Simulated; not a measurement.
# Zn5Sm, PBE: a self-consistent calculation at fixed positions

Program: an electronic-structure code (development build), plane waves with its own PAW datasets. The cell is a slab in vacuum. It was generated, and needn't be a real material.

## Input

Lengths are in Å, energies in eV and positions fractional. Keys for the starting density, mixing and convergence are left out.

```yaml
crystal:
  lattice:
    - [5.362411, 0.0, 0.0]
    - [0.000816, 4.260138, 0.0]
    - [0.0, 0.0, 17.389092]
  atoms:
    - { symbol: Zn, position: [0.834119, 0.491371, 0.092191] }
    - { symbol: Zn, position: [0.357148, 0.543415, 0.08476] }
    - { symbol: Zn, position: [0.073075, 0.552815, 0.21461] }
    - { symbol: Sm, position: [0.625083, 0.015942, 0.220305] }
    - { symbol: Zn, position: [0.594497, 0.02379, 0.027396] }
    - { symbol: Zn, position: [0.088058, 0.882187, 0.141791] }
kpoints:
  mp_grid: { grid: [4, 4, 1], shift: [0.0, 0.0, 0.0] }
magnetization:
  spin_polarized: false
scf:
  occupations: { method: fermi_dirac }
  lower_state_search: "off"
hamiltonian:
  pseudopotentials: { kind: paw }
  xc: pbe
basis:
  ecutwfc: 420
```

## Result

- Free energy: -24831.3735 eV per cell, -4138.5623 eV per atom (its zero depends on the PAW datasets)
- Energy extrapolated to zero smearing: -24830.8993 eV per cell
- Valence electrons: 76
- k-points at the start of the run: 10
- Spin: not polarised

Electrons near each atom are the smooth valence density's integral over a sphere (radii in Å: Zn 1.40, Sm 1.40). The spheres may overlap, only waves up to 11 Å⁻¹ are summed, and the values aren't ionic charges.

| Atom | Electrons |
|---|---|
| Zn 1 | 11.35 |
| Zn 2 | 11.31 |
| Zn 3 | 11.74 |
| Sm 4 | 13.65 |
| Zn 5 | 11.01 |
| Zn 6 | 11.99 |

Long-wave Fourier components of the smooth valence density, as its integral over the cell times exp(-iG·r), in electrons:

| h k l | d, Å | Re | Im |
|---|---|---|---|
| 0 0 1 | 17.389 | 44.8 | -50.6 |
| 0 0 2 | 8.694 | -5.45 | -45.7 |
| 0 0 3 | 5.796 | -16.1 | -11.9 |
| 1 0 0 | 5.362 | -0.32 | 5.42 |
| 1 0 1 | 5.124 | -2.14 | -2.17 |
| 1 0 -1 | 5.124 | -5.36 | 9.10 |
| 1 0 2 | 4.564 | -12.2 | -3.04 |
| 1 0 -2 | 4.564 | -10.3 | 7.86 |
| 0 0 4 | 4.347 | 1.26 | -2.22 |
| 0 1 0 | 4.260 | -0.58 | 9.50 |
| 0 1 1 | 4.138 | 5.78 | 6.14 |
| 0 1 -1 | 4.138 | -10.2 | 4.00 |
| 1 0 3 | 3.936 | -18.0 | 8.29 |
| 1 0 -3 | 3.936 | -13.9 | 4.52 |

This state isn't known to be the ground state.
